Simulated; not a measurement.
# NbTe2, r2SCAN: a self-consistent calculation at fixed positions

Program: an electronic-structure code (development build), plane waves with its own PAW datasets. The cell is a known structure type with other elements put in, at an estimated volume. It was generated, and needn't be a real material.

## Input

Lengths are in Å, energies in eV and positions fractional. Keys for the starting density, mixing and convergence are left out.

```yaml
crystal:
  lattice:
    - [2.213495, 3.833886, 0.0]
    - [-2.213495, 3.833886, 0.0]
    - [0.0, 0.0, 4.73861]
  atoms:
    - { symbol: Nb, position: [0.0, 0.0, 0.0] }
    - { symbol: Te, position: [0.3333, 0.3334, 0.5] }
    - { symbol: Te, position: [0.6666, 0.6667, 0.5] }
kpoints:
  mp_grid: { grid: [5, 5, 4], shift: [0.0, 0.0, 0.0] }
magnetization:
  spin_polarized: false
scf:
  occupations: { method: fermi_dirac }
  lower_state_search: "off"
hamiltonian:
  pseudopotentials: { kind: paw }
  xc: r2scan
basis:
  ecutwfc: 500
```

## Result

- Free energy: -18545.9055 eV per cell, -6181.9685 eV per atom (its zero depends on the PAW datasets)
- Energy extrapolated to zero smearing: -18545.7937 eV per cell
- Valence electrons: 45
- k-points at the start of the run: 27
- Spin: not polarised

Electrons near each atom are the smooth valence density's integral over a sphere (radii in Å: Nb 1.40, Te 1.40). The spheres may overlap, only waves up to 11 Å⁻¹ are summed, and the values aren't ionic charges.

| Atom | Electrons |
|---|---|
| Nb 1 | 10.93 |
| Te 2 | 14.40 |
| Te 3 | 14.40 |

Long-wave Fourier components of the smooth valence density, as its integral over the cell times exp(-iG·r), in electrons:

| h k l | d, Å | Re | Im |
|---|---|---|---|
| 0 0 1 | 4.739 | -15.4 | 0.00 |
| 1 1 0 | 3.834 | -2.79 | 0.00 |
| 0 1 0 | 3.834 | -2.79 | 0.00 |
| 1 0 0 | 3.834 | -2.79 | 0.00 |
| 1 1 1 | 2.981 | 15.9 | 0.00 |
| 1 1 -1 | 2.981 | 15.9 | 0.00 |
| 0 1 1 | 2.981 | 15.9 | 0.00 |
| 0 1 -1 | 2.981 | 15.9 | 0.00 |
| 1 0 1 | 2.981 | 15.9 | 0.00 |
| 1 0 -1 | 2.981 | 15.9 | 0.00 |
| 0 0 2 | 2.369 | 19.7 | 0.00 |
| 1 2 0 | 2.213 | 18.2 | 0.00 |
| 2 1 0 | 2.213 | 18.2 | 0.00 |
| 1 -1 0 | 2.213 | 18.2 | 0.01 |

This state isn't known to be the ground state.
